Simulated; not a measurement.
# Mg2C2Ni6, PBE: a self-consistent calculation at fixed positions

Program: an electronic-structure code (development build), plane waves with its own PAW datasets. The cell is strained, with displaced atoms. It was generated, and needn't be a real material.

## Input

Lengths are in Å, energies in eV and positions fractional. Keys for the starting density, mixing and convergence are left out.

```yaml
crystal:
  lattice:
    - [7.644065, 0.068445, 0.03608]
    - [0.034223, 3.793929, -0.00414]
    - [0.01804, -0.00414, 3.885728]
  atoms:
    - { symbol: Mg, position: [0.988717, 0.001193, 0.023634] }
    - { symbol: Mg, position: [0.508557, 0.986683, 0.972619] }
    - { symbol: C, position: [0.267165, 0.501674, 0.489009] }
    - { symbol: C, position: [0.747653, 0.522242, 0.51761] }
    - { symbol: Ni, position: [0.017952, 0.484941, 0.520637] }
    - { symbol: Ni, position: [0.507012, 0.522608, 0.523552] }
    - { symbol: Ni, position: [0.276578, 0.983563, 0.504861] }
    - { symbol: Ni, position: [0.735523, 0.030646, 0.538072] }
    - { symbol: Ni, position: [0.236502, 0.54537, 0.028262] }
    - { symbol: Ni, position: [0.738534, 0.48744, 0.994261] }
kpoints:
  mp_grid: { grid: [3, 5, 5], shift: [0.0, 0.0, 0.0] }
magnetization:
  spin_polarized: false
scf:
  occupations: { method: fermi_dirac }
  lower_state_search: "off"
hamiltonian:
  pseudopotentials: { kind: paw }
  xc: pbe
basis:
  ecutwfc: 420
```

## Result

- Free energy: -39388.3848 eV per cell, -3938.8385 eV per atom (its zero depends on the PAW datasets)
- Energy extrapolated to zero smearing: -39388.2734 eV per cell
- Valence electrons: 136
- k-points at the start of the run: 38
- Spin: not polarised

Electrons near each atom are the smooth valence density's integral over a sphere (radii in Å: Mg 1.40, C 1.06, Ni 1.38). The spheres may overlap, only waves up to 11 Å⁻¹ are summed, and the values aren't ionic charges.

| Atom | Electrons |
|---|---|
| Mg 1 | 9.16 |
| Mg 2 | 9.34 |
| C 3 | 4.22 |
| C 4 | 4.10 |
| Ni 5 | 17.99 |
| Ni 6 | 18.46 |
| Ni 7 | 18.22 |
| Ni 8 | 18.26 |
| Ni 9 | 18.12 |
| Ni 10 | 18.16 |

Long-wave Fourier components of the smooth valence density, as its integral over the cell times exp(-iG·r), in electrons:

| h k l | d, Å | Re | Im |
|---|---|---|---|
| 1 0 0 | 7.643 | -4.74 | 0.19 |
| 0 0 1 | 3.886 | -19.8 | 6.42 |
| 2 0 0 | 3.821 | -19.0 | -6.42 |
| 0 1 0 | 3.793 | -19.4 | 3.45 |
| 1 0 1 | 3.477 | -2.21 | -0.92 |
| 1 0 -1 | 3.451 | 10.7 | 5.75 |
| 1 1 0 | 3.422 | 5.31 | -2.33 |
| 1 -1 0 | 3.374 | -12.3 | 4.99 |
| 2 0 1 | 2.737 | -7.79 | -0.11 |
| 0 1 -1 | 2.717 | -8.46 | 1.54 |
| 2 1 0 | 2.717 | -7.98 | 9.17 |
| 2 0 -1 | 2.712 | -9.69 | -4.19 |
| 0 1 1 | 2.711 | -6.48 | 4.93 |
| 2 -1 0 | 2.668 | -7.02 | 10.2 |

This state isn't known to be the ground state.
